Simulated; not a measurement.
# O10Pb4Au2, r2SCAN: a self-consistent calculation at fixed positions

Program: an electronic-structure code (development build), plane waves with its own PAW datasets. The cell is a known structure type with other elements put in, then strained and with its atoms displaced. It was generated, and needn't be a real material.

## Input

Lengths are in Å, energies in eV and positions fractional. Keys for the starting density, mixing and convergence are left out.

```yaml
crystal:
  lattice:
    - [-0.03204, 5.630097, 0.036489]
    - [7.072293, -2.854804, 0.044681]
    - [3.003887, -0.058751, -6.572218]
  atoms:
    - { symbol: O, position: [0.087302, 0.704286, 0.778428] }
    - { symbol: O, position: [0.386183, 0.29588, 0.226808] }
    - { symbol: O, position: [0.91701, 0.295469, 0.224894] }
    - { symbol: O, position: [0.604871, 0.706983, 0.785557] }
    - { symbol: Pb, position: [0.138841, 0.283385, 0.89445] }
    - { symbol: Pb, position: [0.856393, 0.710527, 0.114905] }
    - { symbol: Pb, position: [0.523341, 0.036953, 0.735812] }
    - { symbol: Pb, position: [0.487201, 0.96217, 0.26952] }
    - { symbol: Au, position: [0.838725, 0.667603, 0.652749] }
    - { symbol: Au, position: [0.169372, 0.33677, 0.344469] }
    - { symbol: O, position: [0.248969, 0.998746, 0.997123] }
    - { symbol: O, position: [0.748289, 0.004403, 0.989861] }
    - { symbol: O, position: [0.094423, 0.182555, 0.591323] }
    - { symbol: O, position: [0.893529, 0.79939, 0.416373] }
    - { symbol: O, position: [0.707533, 0.406427, 0.709962] }
    - { symbol: O, position: [0.288858, 0.590103, 0.297143] }
kpoints:
  mp_grid: { grid: [4, 3, 3], shift: [0.0, 0.0, 0.5] }
magnetization:
  spin_polarized: false
scf:
  occupations: { method: fermi_dirac }
  lower_state_search: "off"
hamiltonian:
  pseudopotentials: { kind: paw }
  xc: r2scan
basis:
  ecutwfc: 500
```

## Result

- Free energy: -79663.6323 eV per cell, -4978.9770 eV per atom (its zero depends on the PAW datasets)
- Energy extrapolated to zero smearing: -79663.5115 eV per cell
- Valence electrons: 154
- k-points at the start of the run: 19
- Spin: not polarised

Electrons near each atom are the smooth valence density's integral over a sphere (radii in Å: O 0.95, Pb 1.40, Au 1.40). The spheres may overlap, only waves up to 11 Å⁻¹ are summed, and the values aren't ionic charges.

| Atom | Electrons |
|---|---|
| O 1 | 5.90 |
| O 2 | 5.84 |
| O 3 | 5.92 |
| O 4 | 5.67 |
| Pb 5 | 11.86 |
| Pb 6 | 11.84 |
| Pb 7 | 11.90 |
| Pb 8 | 11.83 |
| Au 9 | 20.64 |
| Au 10 | 20.77 |
| O 11 | 5.66 |
| O 12 | 5.69 |
| O 13 | 5.87 |
| O 14 | 6.08 |
| O 15 | 5.80 |
| O 16 | 5.86 |

Long-wave Fourier components of the smooth valence density, as its integral over the cell times exp(-iG·r), in electrons:

| h k l | d, Å | Re | Im |
|---|---|---|---|
| 0 0 1 | 6.598 | -0.41 | 0.14 |
| 0 1 0 | 6.444 | 0.39 | 0.25 |
| 0 1 1 | 5.989 | -1.11 | 0.90 |
| 1 -1 0 | 5.168 | 13.3 | 0.80 |
| 1 0 0 | 5.149 | 14.7 | 0.48 |
| 1 -1 -1 | 4.466 | -23.7 | 1.46 |
| 1 0 1 | 4.394 | -24.0 | 0.11 |
| 0 1 -1 | 3.886 | 23.4 | -2.31 |
| 1 0 -1 | 3.791 | 16.6 | -0.42 |
| 1 -1 1 | 3.761 | 16.4 | -0.11 |
| 0 1 2 | 3.589 | 30.5 | 0.52 |
| 1 -2 -1 | 3.561 | 12.8 | -1.18 |
| 0 2 1 | 3.514 | 31.9 | 0.19 |
| 1 1 1 | 3.512 | 13.7 | 0.21 |

This state isn't known to be the ground state.
